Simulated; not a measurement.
# Li8Hg8, PBE: a self-consistent calculation at fixed positions

Program: an electronic-structure code (development build), plane waves with its own PAW datasets. The cell is a slab in vacuum. It was generated, and needn't be a real material.

## Input

Lengths are in Å, energies in eV and positions fractional. Keys for the starting density, mixing and convergence are left out.

```yaml
crystal:
  lattice:
    - [3.273512, 0.0, 0.0]
    - [-0.07604, -3.344008, 0.0]
    - [0.0, 0.0, 41.74231299]
  atoms:
    - { symbol: Li, position: [0.037401, 0.95199, 0.20363031] }
    - { symbol: Li, position: [0.134847, 0.970411, 0.28715632] }
    - { symbol: Li, position: [0.24435, 0.970149, 0.36162645] }
    - { symbol: Li, position: [0.365533, 0.857912, 0.44628245] }
    - { symbol: Li, position: [0.396223, 0.999571, 0.51625747] }
    - { symbol: Li, position: [0.52872, 0.864224, 0.60341578] }
    - { symbol: Li, position: [0.604199, 0.841527, 0.67757434] }
    - { symbol: Li, position: [0.694089, 0.880586, 0.75991977] }
    - { symbol: Hg, position: [0.514066, 0.420809, 0.24672258] }
    - { symbol: Hg, position: [0.603359, 0.369193, 0.32328581] }
    - { symbol: Hg, position: [0.712682, 0.468216, 0.40170601] }
    - { symbol: Hg, position: [0.894883, 0.416997, 0.48277587] }
    - { symbol: Hg, position: [0.954435, 0.41975, 0.56033505] }
    - { symbol: Hg, position: [0.142256, 0.355113, 0.64288286] }
    - { symbol: Hg, position: [0.128464, 0.295269, 0.71965646] }
    - { symbol: Hg, position: [0.245649, 0.33229, 0.79636969] }
kpoints:
  mp_grid: { grid: [6, 5, 1], shift: [0.5, 0.5, 0.0] }
magnetization:
  spin_polarized: false
scf:
  occupations: { method: fermi_dirac }
  lower_state_search: "off"
hamiltonian:
  pseudopotentials: { kind: paw }
  xc: pbe
efield:
  axis: 3
  dipole_correction: true
basis:
  ecutwfc: 420
```

## Result

- Free energy: -112149.5217 eV per cell, -7009.3451 eV per atom (its zero depends on the PAW datasets)
- Energy extrapolated to zero smearing: -112149.4386 eV per cell
- Valence electrons: 184
- k-points at the start of the run: 15
- Spin: not polarised

Electrons near each atom are the smooth valence density's integral over a sphere (radii in Å: Li 1.40, Hg 1.40). The spheres may overlap, only waves up to 11 Å⁻¹ are summed, and the values aren't ionic charges.

| Atom | Electrons |
|---|---|
| Li 1 | 2.46 |
| Li 2 | 2.91 |
| Li 3 | 2.89 |
| Li 4 | 2.83 |
| Li 5 | 2.87 |
| Li 6 | 2.75 |
| Li 7 | 2.82 |
| Li 8 | 2.82 |
| Hg 9 | 18.59 |
| Hg 10 | 18.65 |
| Hg 11 | 18.58 |
| Hg 12 | 18.64 |
| Hg 13 | 18.57 |
| Hg 14 | 18.63 |
| Hg 15 | 18.60 |
| Hg 16 | 18.54 |

Long-wave Fourier components of the smooth valence density, as its integral over the cell times exp(-iG·r), in electrons:

| h k l | d, Å | Re | Im |
|---|---|---|---|
| 0 0 1 | 41.742 | -84.6 | 8.88 |
| 0 0 2 | 20.871 | -35.2 | 7.57 |
| 0 0 3 | 13.914 | 11.1 | -4.28 |
| 0 0 4 | 10.436 | 24.5 | -10.5 |
| 0 0 5 | 8.348 | 4.64 | -4.03 |
| 0 0 6 | 6.957 | -6.49 | 7.70 |
| 0 0 7 | 5.963 | -13.8 | 13.0 |
| 0 0 8 | 5.218 | 0.02 | -2.42 |
| 0 0 9 | 4.638 | 7.76 | -12.7 |
| 0 0 10 | 4.174 | 4.78 | -11.9 |
| 0 0 11 | 3.795 | -1.54 | 0.45 |
| 0 0 12 | 3.478 | 3.29 | 70.5 |
| 0 1 0 | 3.344 | -64.3 | -60.8 |
| 0 1 1 | 3.333 | 50.8 | 27.6 |

This state isn't known to be the ground state.
